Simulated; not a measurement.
# INC7H4, a composed functional: a self-consistent calculation at fixed positions

Program: an electronic-structure code (development build), plane waves with its own PAW datasets. The cell is a known structure type with other elements put in, at an estimated volume. It was generated, and needn't be a real material.

## Input

Lengths are in Å, energies in eV and positions fractional. Keys for the starting density, mixing and convergence are left out.

```yaml
crystal:
  lattice:
    - [4.90227, 4.400134, 0.0]
    - [4.90227, -4.400134, 0.0]
    - [0.023096, 0.0, -4.255206]
  atoms:
    - { symbol: I, position: [0.26089, 0.26089, 0.99409] }
    - { symbol: "N", position: [0.5916, 0.5916, 0.19] }
    - { symbol: C, position: [0.0819, 0.0819, 0.793] }
    - { symbol: C, position: [0.1609, 0.8791, 0.716] }
    - { symbol: C, position: [0.8791, 0.1609, 0.716] }
    - { symbol: H, position: [0.318539, 0.820523, 0.780262] }
    - { symbol: H, position: [0.820523, 0.318539, 0.780262] }
    - { symbol: C, position: [0.035, 0.753, 0.554] }
    - { symbol: C, position: [0.753, 0.035, 0.554] }
    - { symbol: H, position: [0.09468, 0.595616, 0.490026] }
    - { symbol: H, position: [0.595616, 0.09468, 0.490026] }
    - { symbol: C, position: [0.8303, 0.8303, 0.475] }
    - { symbol: C, position: [0.6969, 0.6969, 0.313] }
kpoints:
  mp_grid: { grid: [3, 3, 4], shift: [0.0, 0.0, 0.5] }
magnetization:
  spin_polarized: false
scf:
  occupations: { method: fermi_dirac }
  lower_state_search: "off"
hamiltonian:
  pseudopotentials: { kind: paw }
  xc: { exchange: { pbe: 0.13, rpbe: 0.87 }, correlation: lda }
basis:
  ecutwfc: 420
```

## Result

- Free energy: -9839.6465 eV per cell, -756.8959 eV per atom (its zero depends on the PAW datasets)
- Energy extrapolated to zero smearing: -9839.6465 eV per cell
- Valence electrons: 54
- k-points at the start of the run: 12
- Spin: not polarised

Electrons near each atom are the smooth valence density's integral over a sphere (radii in Å: I 1.40, N 1.02, C 1.06, H 0.66). The spheres may overlap, only waves up to 11 Å⁻¹ are summed, and the values aren't ionic charges.

| Atom | Electrons |
|---|---|
| I 1 | 15.32 |
| N 2 | 5.28 |
| C 3 | 4.56 |
| C 4 | 4.61 |
| C 5 | 4.61 |
| H 6 | 0.87 |
| H 7 | 0.87 |
| C 8 | 4.57 |
| C 9 | 4.57 |
| H 10 | 0.87 |
| H 11 | 0.87 |
| C 12 | 4.64 |
| C 13 | 4.87 |

Long-wave Fourier components of the smooth valence density, as its integral over the cell times exp(-iG·r), in electrons:

| h k l | d, Å | Re | Im |
|---|---|---|---|
| 0 1 0 | 6.549 | 6.69 | -5.56 |
| 1 0 0 | 6.549 | 6.69 | -5.56 |
| 1 1 0 | 4.902 | -5.92 | 0.88 |
| 1 -1 0 | 4.400 | 20.7 | 0.00 |
| 0 0 1 | 4.255 | 2.83 | 5.71 |
| 0 1 1 | 3.574 | 0.39 | -6.26 |
| 1 0 1 | 3.574 | 0.39 | -6.26 |
| 0 1 -1 | 3.562 | -11.6 | -26.2 |
| 1 0 -1 | 3.562 | -11.6 | -26.2 |
| 0 2 0 | 3.275 | -12.8 | -4.38 |
| 2 0 0 | 3.275 | -12.8 | -4.38 |
| 1 1 1 | 3.222 | -10.8 | -0.11 |
| 1 1 -1 | 3.205 | -7.70 | -14.8 |
| 1 2 0 | 3.064 | 3.80 | 11.5 |

This state isn't known to be the ground state.
